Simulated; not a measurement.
# Au2Si2Cl8, r2SCAN: a self-consistent calculation at fixed positions

Program: an electronic-structure code (development build), plane waves with its own PAW datasets. The cell is a known structure type with other elements put in, then strained and with its atoms displaced. It was generated, and needn't be a real material.

## Input

Lengths are in Å, energies in eV and positions fractional. Keys for the starting density, mixing and convergence are left out.

```yaml
crystal:
  lattice:
    - [-0.0226, 5.577778, 0.002612]
    - [5.992971, -2.812746, 0.02765]
    - [1.927915, -0.012111, -9.165391]
  atoms:
    - { symbol: Au, position: [0.022364, 0.524984, 0.523174] }
    - { symbol: Au, position: [0.524297, 0.505621, 0.991141] }
    - { symbol: Si, position: [0.225678, 0.007786, 0.750847] }
    - { symbol: Si, position: [0.793055, 0.021307, 0.249582] }
    - { symbol: Cl, position: [0.799173, 0.123307, 0.565731] }
    - { symbol: Cl, position: [0.686412, 0.89993, 0.935039] }
    - { symbol: Cl, position: [0.185657, 0.867192, 0.449012] }
    - { symbol: Cl, position: [0.35783, 0.1621, 0.077866] }
    - { symbol: Cl, position: [0.721301, 0.540819, 0.645907] }
    - { symbol: Cl, position: [0.152726, 0.471631, 0.856931] }
    - { symbol: Cl, position: [0.300546, 0.456431, 0.359462] }
    - { symbol: Cl, position: [0.837593, 0.555503, 0.136104] }
kpoints:
  mp_grid: { grid: [4, 3, 2], shift: [0.0, 0.5, 0.5] }
magnetization:
  spin_polarized: false
scf:
  occupations: { method: gaussian, width: 0.0159 }
  lower_state_search: "off"
hamiltonian:
  pseudopotentials: { kind: paw }
  xc: r2scan
basis:
  ecutwfc: 500
```

## Result

- Free energy: -36270.8428 eV per cell, -3022.5702 eV per atom (its zero depends on the PAW datasets)
- Energy extrapolated to zero smearing: -36270.8416 eV per cell
- Valence electrons: 102
- k-points at the start of the run: 12
- Spin: not polarised

Electrons near each atom are the smooth valence density's integral over a sphere (radii in Å: Au 1.40, Si 1.40, Cl 1.28). The spheres may overlap, only waves up to 11 Å⁻¹ are summed, and the values aren't ionic charges.

| Atom | Electrons |
|---|---|
| Au 1 | 18.46 |
| Au 2 | 18.37 |
| Si 3 | 2.29 |
| Si 4 | 2.30 |
| Cl 5 | 6.20 |
| Cl 6 | 6.21 |
| Cl 7 | 6.53 |
| Cl 8 | 6.48 |
| Cl 9 | 6.44 |
| Cl 10 | 6.20 |
| Cl 11 | 6.18 |
| Cl 12 | 6.34 |

Long-wave Fourier components of the smooth valence density, as its integral over the cell times exp(-iG·r), in electrons:

| h k l | d, Å | Re | Im |
|---|---|---|---|
| 0 0 1 | 9.175 | 0.00 | 3.98 |
| 0 1 0 | 5.859 | -34.3 | 2.23 |
| 0 1 1 | 5.462 | -2.32 | -5.47 |
| 1 -1 0 | 5.051 | 0.97 | -2.71 |
| 1 0 0 | 5.021 | 2.53 | 1.44 |
| 1 -1 -1 | 4.598 | 35.5 | 2.03 |
| 0 0 2 | 4.587 | 35.3 | -3.84 |
| 1 0 1 | 4.572 | -36.8 | 8.09 |
| 0 1 -1 | 4.541 | 0.34 | 0.09 |
| 1 -1 1 | 4.270 | 26.2 | -4.37 |
| 1 0 -1 | 4.255 | -26.8 | 2.69 |
| 0 1 2 | 4.026 | -22.5 | 5.40 |
| 1 -1 -2 | 3.554 | 14.5 | -6.47 |
| 1 0 2 | 3.541 | 12.2 | -3.82 |

This state isn't known to be the ground state.
